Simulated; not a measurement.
# Dy2Ge6, a composed functional: a self-consistent calculation at fixed positions

Program: an electronic-structure code (development build), plane waves with its own PAW datasets. The cell is strained, with displaced atoms. It was generated, and needn't be a real material.

## Input

Lengths are in Å, energies in eV and positions fractional. Keys for the starting density, mixing and convergence are left out.

```yaml
crystal:
  lattice:
    - [4.026833, 0.009396, 0.029411]
    - [1.989334, -9.974059, -0.041716]
    - [-0.028516, -0.021343, -3.988978]
  atoms:
    - { symbol: Dy, position: [0.405612, 0.167003, 0.761659] }
    - { symbol: Dy, position: [0.584962, 0.830895, 0.262836] }
    - { symbol: Ge, position: [0.047405, 0.916302, 0.763867] }
    - { symbol: Ge, position: [0.962168, 0.072931, 0.256107] }
    - { symbol: Ge, position: [0.806932, 0.392195, 0.740044] }
    - { symbol: Ge, position: [0.207725, 0.603837, 0.253374] }
    - { symbol: Ge, position: [0.689944, 0.606598, 0.758362] }
    - { symbol: Ge, position: [0.297502, 0.395907, 0.259439] }
kpoints:
  mp_grid: { grid: [5, 2, 5], shift: [0.0, 0.0, 0.0] }
magnetization:
  spin_polarized: false
scf:
  occupations: { method: fermi_dirac }
  lower_state_search: "off"
hamiltonian:
  pseudopotentials: { kind: paw }
  xc: { exchange: { pbe: 0.28, rpbe: 0.72 }, correlation: pbe }
basis:
  ecutwfc: 420
```

## Result

- Free energy: -47015.6434 eV per cell, -5876.9554 eV per atom (its zero depends on the PAW datasets)
- Energy extrapolated to zero smearing: -47014.8932 eV per cell
- Valence electrons: 124
- k-points at the start of the run: 26
- Spin: not polarised

Electrons near each atom are the smooth valence density's integral over a sphere (radii in Å: Dy 1.40, Ge 1.40). The spheres may overlap, only waves up to 11 Å⁻¹ are summed, and the values aren't ionic charges.

| Atom | Electrons |
|---|---|
| Dy 1 | 17.92 |
| Dy 2 | 17.95 |
| Ge 3 | 13.05 |
| Ge 4 | 13.06 |
| Ge 5 | 13.11 |
| Ge 6 | 13.21 |
| Ge 7 | 13.12 |
| Ge 8 | 13.19 |

Long-wave Fourier components of the smooth valence density, as its integral over the cell times exp(-iG·r), in electrons:

| h k l | d, Å | Re | Im |
|---|---|---|---|
| 0 1 0 | 9.978 | 0.07 | 0.83 |
| 0 2 0 | 4.989 | 7.74 | 0.73 |
| 0 0 1 | 3.989 | -0.57 | -0.06 |
| 1 0 0 | 3.950 | -4.47 | -2.00 |
| 1 1 0 | 3.943 | -4.13 | -1.36 |
| 0 1 1 | 3.718 | 16.1 | -0.18 |
| 0 1 -1 | 3.690 | -13.7 | -0.34 |
| 1 -1 0 | 3.452 | 16.7 | 0.92 |
| 1 2 0 | 3.438 | 14.7 | 1.33 |
| 0 3 0 | 3.326 | -8.49 | -0.22 |
| 0 2 1 | 3.132 | 5.71 | -3.77 |
| 0 2 -1 | 3.099 | -5.55 | -0.49 |
| 1 -2 0 | 2.841 | 27.5 | -2.58 |
| 1 0 -1 | 2.830 | 17.8 | -1.01 |

This state isn't known to be the ground state.
